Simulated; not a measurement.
# Mn2, PBE: a self-consistent calculation at fixed positions

Program: an electronic-structure code (development build), plane waves with its own PAW datasets. The system is an isolated atom, molecule or cluster in a periodic box.

## Input

Lengths are in Å, energies in eV and positions fractional. Keys for the starting density, mixing and convergence are left out.

```yaml
crystal:
  lattice:
    - [8.754293, 0.0, 0.0]
    - [0.0, 9.533666, 0.0]
    - [0.0, 0.0, 6.391639]
  atoms:
    - { symbol: Mn, position: [0.315373, 0.705179, 0.088037] }
    - { symbol: Mn, position: [0.967968, 0.897297, 0.074421] }
kpoints:
  mp_grid: { grid: [1, 1, 1], shift: [0.0, 0.0, 0.0] }
magnetization:
  spin_polarized: false
scf:
  occupations: { method: fermi_dirac }
  lower_state_search: "off"
hamiltonian:
  pseudopotentials: { kind: paw }
  xc: pbe
basis:
  ecutwfc: 420
```

## Result

- Free energy: -7782.9328 eV per cell, -3891.4664 eV per atom (its zero depends on the PAW datasets)
- Energy extrapolated to zero smearing: -7782.2980 eV per cell
- Valence electrons: 30
- k-points at the start of the run: 1
- Spin: not polarised

Electrons near each atom are the smooth valence density's integral over a sphere (radii in Å: Mn 1.40). The spheres may overlap, only waves up to 11 Å⁻¹ are summed, and the values aren't ionic charges.

| Atom | Electrons |
|---|---|
| Mn 1 | 13.69 |
| Mn 2 | 13.69 |

Long-wave Fourier components of the smooth valence density, as its integral over the cell times exp(-iG·r), in electrons:

| h k l | d, Å | Re | Im |
|---|---|---|---|
| 0 1 0 | 9.534 | 7.47 | 22.4 |
| 1 0 0 | 8.754 | 8.34 | -10.3 |
| 1 1 0 | 6.448 | 22.4 | 8.41 |
| 1 -1 0 | 6.448 | 1.65 | 2.59 |
| 0 0 1 | 6.392 | 23.5 | -13.2 |
| 0 1 1 | 5.309 | 16.3 | 14.8 |
| 0 1 -1 | 5.309 | -3.89 | 20.4 |
| 1 0 1 | 5.162 | 1.87 | -10.9 |
| 1 0 -1 | 5.162 | 12.0 | -4.81 |
| 0 2 0 | 4.767 | -7.32 | 5.50 |
| 1 1 1 | 4.539 | 21.2 | -3.24 |
| 1 1 -1 | 4.539 | 14.5 | 17.1 |
| 1 -1 1 | 4.539 | 3.45 | 1.85 |
| 1 -1 -1 | 4.539 | 0.10 | 1.82 |

This state isn't known to be the ground state.
